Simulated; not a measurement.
# Se4Tl2Zn, PBE: a self-consistent calculation at fixed positions

Program: an electronic-structure code (development build), plane waves with its own PAW datasets. The cell is a known structure type with other elements put in, then strained and with its atoms displaced. It was generated, and needn't be a real material.

## Input

Lengths are in Å, energies in eV and positions fractional. Keys for the starting density, mixing and convergence are left out.

```yaml
crystal:
  lattice:
    - [0.052913, 5.938509, -0.016107]
    - [5.691455, 0.052913, -0.005323]
    - [2.877507, 3.011816, -5.969395]
  atoms:
    - { symbol: Se, position: [0.344919, 0.386598, 0.74236] }
    - { symbol: Se, position: [0.61031, 0.099651, 0.251239] }
    - { symbol: Se, position: [0.902152, 0.85838, 0.747809] }
    - { symbol: Se, position: [0.133428, 0.658657, 0.248084] }
    - { symbol: Tl, position: [0.753224, 0.258371, 0.491979] }
    - { symbol: Zn, position: [0.010485, 0.002466, 0.99928] }
    - { symbol: Tl, position: [0.504991, 0.502065, 0.999503] }
kpoints:
  mp_grid: { grid: [4, 4, 3], shift: [0.5, 0.0, 0.0] }
magnetization:
  spin_polarized: false
scf:
  occupations: { method: fermi_dirac }
  lower_state_search: "off"
hamiltonian:
  pseudopotentials: { kind: paw }
  xc: pbe
basis:
  ecutwfc: 420
```

## Result

- Free energy: -48085.6487 eV per cell, -6869.3784 eV per atom (its zero depends on the PAW datasets)
- Energy extrapolated to zero smearing: -48085.6481 eV per cell
- Valence electrons: 102
- k-points at the start of the run: 24
- Spin: not polarised

Electrons near each atom are the smooth valence density's integral over a sphere (radii in Å: Se 1.40, Tl 1.40, Zn 1.40). The spheres may overlap, only waves up to 11 Å⁻¹ are summed, and the values aren't ionic charges.

| Atom | Electrons |
|---|---|
| Se 1 | 14.99 |
| Se 2 | 15.02 |
| Se 3 | 14.99 |
| Se 4 | 15.03 |
| Tl 5 | 11.34 |
| Zn 6 | 11.28 |
| Tl 7 | 11.42 |

Long-wave Fourier components of the smooth valence density, as its integral over the cell times exp(-iG·r), in electrons:

| h k l | d, Å | Re | Im |
|---|---|---|---|
| 0 0 1 | 5.959 | 9.89 | -0.45 |
| 1 0 1 | 5.326 | 2.91 | -5.34 |
| 1 0 0 | 5.303 | 2.53 | 4.88 |
| 0 1 1 | 5.139 | 2.26 | 5.09 |
| 0 1 0 | 5.132 | 1.65 | -4.86 |
| 1 1 1 | 4.146 | 8.95 | -2.45 |
| 1 -1 0 | 4.072 | 8.78 | -2.26 |
| 1 1 2 | 3.412 | 26.5 | -46.8 |
| 1 1 0 | 3.395 | 24.0 | 44.4 |
| 1 -1 1 | 3.366 | 22.7 | 45.7 |
| 1 -1 -1 | 3.358 | 24.5 | -46.5 |
| 1 0 2 | 3.310 | -2.19 | 11.2 |
| 1 0 -1 | 3.293 | -0.58 | -11.6 |
| 0 1 2 | 3.260 | -0.09 | -10.8 |

This state isn't known to be the ground state.
